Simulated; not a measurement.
# Na2Ca2Te8, PBE: a self-consistent calculation at fixed positions

Program: an electronic-structure code (development build), plane waves with its own PAW datasets. The cell is disordered. It was generated, and needn't be a real material.

## Input

Lengths are in Å, energies in eV and positions fractional. Keys for the starting density, mixing and convergence are left out.

```yaml
crystal:
  lattice:
    - [7.078471, -0.057849, 0.243755]
    - [0.385217, 7.860444, -0.563003]
    - [0.581976, -0.634027, 7.239926]
  atoms:
    - { symbol: Na, position: [0.350598, 0.247692, 0.239388] }
    - { symbol: Na, position: [0.484858, 0.164096, 0.634314] }
    - { symbol: Ca, position: [0.841534, 0.725866, 0.038974] }
    - { symbol: Ca, position: [0.875178, 0.342343, 0.374977] }
    - { symbol: Te, position: [0.282509, 0.553799, 0.021831] }
    - { symbol: Te, position: [0.166403, 0.892044, 0.277595] }
    - { symbol: Te, position: [0.759589, 0.820719, 0.49612] }
    - { symbol: Te, position: [0.259935, 0.72325, 0.599193] }
    - { symbol: Te, position: [0.009184, 0.052801, 0.732176] }
    - { symbol: Te, position: [0.72017, 0.312858, 0.970508] }
    - { symbol: Te, position: [0.449935, 0.907263, 0.929751] }
    - { symbol: Te, position: [0.600878, 0.555366, 0.715904] }
kpoints:
  mp_grid: { grid: [3, 3, 3], shift: [0.5, 0.0, 0.0] }
magnetization:
  spin_polarized: false
scf:
  occupations: { method: fermi_dirac }
  lower_state_search: "off"
hamiltonian:
  pseudopotentials: { kind: paw }
  xc: pbe
basis:
  ecutwfc: 420
```

## Result

- Free energy: -62448.5193 eV per cell, -5204.0433 eV per atom (its zero depends on the PAW datasets)
- Energy extrapolated to zero smearing: -62448.3829 eV per cell
- Valence electrons: 166
- k-points at the start of the run: 14
- Spin: not polarised

Electrons near each atom are the smooth valence density's integral over a sphere (radii in Å: Na 1.40, Ca 1.40, Te 1.40). The spheres may overlap, only waves up to 11 Å⁻¹ are summed, and the values aren't ionic charges.

| Atom | Electrons |
|---|---|
| Na 1 | 8.26 |
| Na 2 | 8.23 |
| Ca 3 | 8.35 |
| Ca 4 | 8.30 |
| Te 5 | 14.06 |
| Te 6 | 14.04 |
| Te 7 | 14.05 |
| Te 8 | 14.01 |
| Te 9 | 14.00 |
| Te 10 | 14.09 |
| Te 11 | 14.08 |
| Te 12 | 14.14 |

Long-wave Fourier components of the smooth valence density, as its integral over the cell times exp(-iG·r), in electrons:

| h k l | d, Å | Re | Im |
|---|---|---|---|
| 0 1 0 | 7.784 | 6.34 | 22.1 |
| 0 0 1 | 7.151 | 5.70 | 18.7 |
| 1 0 0 | 7.025 | -11.7 | -3.27 |
| 0 1 -1 | 5.741 | -7.83 | -10.2 |
| 1 1 0 | 5.369 | 28.3 | -8.25 |
| 1 0 1 | 5.348 | -24.6 | -19.2 |
| 1 -1 0 | 5.074 | -1.64 | -11.2 |
| 0 1 1 | 4.892 | -17.0 | -8.72 |
| 1 0 -1 | 4.731 | 1.23 | 11.9 |
| 1 -1 1 | 4.572 | -26.5 | 8.82 |
| 1 1 -1 | 4.328 | -8.63 | -15.3 |
| 1 1 1 | 4.260 | 13.3 | 14.9 |
| 0 2 0 | 3.892 | -11.9 | 10.8 |
| 1 -1 -1 | 3.807 | -3.10 | -2.91 |

This state isn't known to be the ground state.
